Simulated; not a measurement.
# Co2O2, PBE: a self-consistent calculation at fixed positions

Program: an electronic-structure code (development build), plane waves with its own PAW datasets. The cell is a known structure type with other elements put in, at an estimated volume. It was generated, and needn't be a real material.

## Input

Lengths are in Å, energies in eV and positions fractional. Keys for the starting density, mixing and convergence are left out.

```yaml
crystal:
  lattice:
    - [2.232482, 1.636098, 0.0]
    - [2.232482, -1.636098, 0.0]
    - [0.807302, 0.0, -4.834636]
  atoms:
    - { symbol: Co, position: [0.5, 0.0, 0.0], spin: 3, spin_axis: [-0.48371, -0.41123, 0.7726] }
    - { symbol: Co, position: [0.0, 0.5, 0.5], spin: 3, spin_axis: [0.88607, -0.17394, 0.42967] }
    - { symbol: O, position: [0.416, 0.584, 0.75] }
    - { symbol: O, position: [0.584, 0.416, 0.25] }
kpoints:
  mp_grid: { grid: [7, 7, 4], shift: [0.0, 0.0, 0.5] }
magnetization:
  noncollinear: true
  spin_orbit: false
scf:
  occupations: { method: fermi_dirac }
hamiltonian:
  pseudopotentials: { kind: paw }
  xc: pbe
basis:
  ecutwfc: 420
```

## Result

- Free energy: -11384.5938 eV per cell, -2846.1485 eV per atom (its zero depends on the PAW datasets)
- Energy extrapolated to zero smearing: -11384.5249 eV per cell
- Valence electrons: 46
- k-points at the start of the run: 56
- Spin: spinor wavefunctions
- Total spin moment of the cell: about (0.6, -0.8, 1.6) μB

Electrons near each atom are the smooth valence density's integral over a sphere (radii in Å: Co 1.39, O 0.95). The spheres may overlap, only waves up to 11 Å⁻¹ are summed, and the values aren't ionic charges. The spin moments are the program's own, under a smooth weight round each atom that overlaps its neighbours', so an atom can show some of a neighbour's spin and they needn't add up to the total.

| Atom | Electrons | Spin moment (x, y, z), μB |
|---|---|---|
| Co 1 | 17.67 | 0.25, -0.37, 0.76 |
| Co 2 | 17.67 | 0.26, -0.37, 0.75 |
| O 3 | 5.80 | 0.06, -0.09, 0.18 |
| O 4 | 5.80 | 0.06, -0.09, 0.18 |

Long-wave Fourier components of the smooth valence density, as its integral over the cell times exp(-iG·r), in electrons:

| h k l | d, Å | Re | Im |
|---|---|---|---|
| 0 1 0 | 2.627 | -6.85 | 0.00 |
| 1 0 0 | 2.627 | -6.85 | 0.00 |
| 0 0 2 | 2.417 | 14.8 | 0.00 |
| 0 1 1 | 2.409 | 18.4 | 0.00 |
| 1 0 1 | 2.409 | -18.4 | 0.00 |
| 0 1 -1 | 2.218 | 24.3 | 0.00 |
| 1 0 -1 | 2.218 | -24.3 | 0.00 |
| 1 1 0 | 2.202 | -14.0 | 0.00 |
| 0 1 2 | 1.873 | 4.76 | 0.00 |
| 1 0 2 | 1.873 | 4.76 | 0.00 |
| 1 1 2 | 1.780 | -22.3 | 0.00 |
| 0 1 -2 | 1.698 | 4.05 | 0.00 |
| 1 0 -2 | 1.698 | 4.05 | 0.00 |
| 1 -1 0 | 1.636 | -13.6 | 0.00 |

This state isn't known to be the ground state.
